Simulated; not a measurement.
# W2Te4, r2SCAN: a self-consistent calculation at fixed positions

Program: an electronic-structure code (development build), plane waves with its own PAW datasets. The cell is a known structure type with other elements put in, at an estimated volume. It was generated, and needn't be a real material.

## Input

Lengths are in Å, energies in eV and positions fractional. Keys for the starting density, mixing and convergence are left out.

```yaml
crystal:
  lattice:
    - [3.470951, 0.0, 0.0]
    - [-1.735475, 3.005936, 0.0]
    - [0.0, 0.0, 13.706131]
  atoms:
    - { symbol: W, position: [0.33333, 0.66667, 0.25] }
    - { symbol: W, position: [0.66666, 0.33333, 0.75] }
    - { symbol: Te, position: [0.33333, 0.66667, 0.6211] }
    - { symbol: Te, position: [0.66666, 0.33333, 0.1211] }
    - { symbol: Te, position: [0.33333, 0.66667, 0.8789] }
    - { symbol: Te, position: [0.66667, 0.33334, 0.3789] }
kpoints:
  mp_grid: { grid: [6, 6, 2], shift: [0.0, 0.0, 0.0] }
magnetization:
  spin_polarized: false
scf:
  occupations: { method: fermi_dirac, width: 0.0163 }
  lower_state_search: "off"
hamiltonian:
  pseudopotentials: { kind: paw }
  xc: r2scan
basis:
  ecutwfc: 500
```

## Result

- Free energy: -48774.0719 eV per cell, -8129.0120 eV per atom (its zero depends on the PAW datasets)
- Energy extrapolated to zero smearing: -48774.0719 eV per cell
- Valence electrons: 92
- k-points at the start of the run: 14
- Spin: not polarised

Electrons near each atom are the smooth valence density's integral over a sphere (radii in Å: W 1.40, Te 1.40). The spheres may overlap, only waves up to 11 Å⁻¹ are summed, and the values aren't ionic charges.

| Atom | Electrons |
|---|---|
| W 1 | 12.57 |
| W 2 | 12.57 |
| Te 3 | 14.34 |
| Te 4 | 14.34 |
| Te 5 | 14.34 |
| Te 6 | 14.34 |

Long-wave Fourier components of the smooth valence density, as the integral over the cell of the density times exp(-iG·r), in electrons:

| h k l | d, Å | Re | Im |
|---|---|---|---|
| 0 0 2 | 6.853 | -21.6 | 0.00 |
| 0 0 4 | 3.426 | -24.7 | 0.00 |
| 0 1 0 | 3.006 | -26.3 | 0.00 |
| 1 0 0 | 3.006 | -26.3 | 0.00 |
| 1 -1 0 | 3.006 | -26.3 | 0.00 |
| 1 0 1 | 2.936 | 9.59 | 0.00 |
| 1 0 -1 | 2.936 | -9.59 | 0.00 |
| 1 -1 1 | 2.936 | -9.59 | 0.00 |
| 1 -1 -1 | 2.936 | 9.59 | 0.00 |
| 0 1 1 | 2.936 | -9.59 | 0.00 |
| 0 1 -1 | 2.936 | 9.59 | 0.00 |
| 1 0 2 | 2.753 | 5.67 | 0.00 |
| 1 0 -2 | 2.753 | 5.67 | 0.00 |
| 1 -1 2 | 2.753 | 5.67 | 0.00 |

This state isn't known to be the ground state.
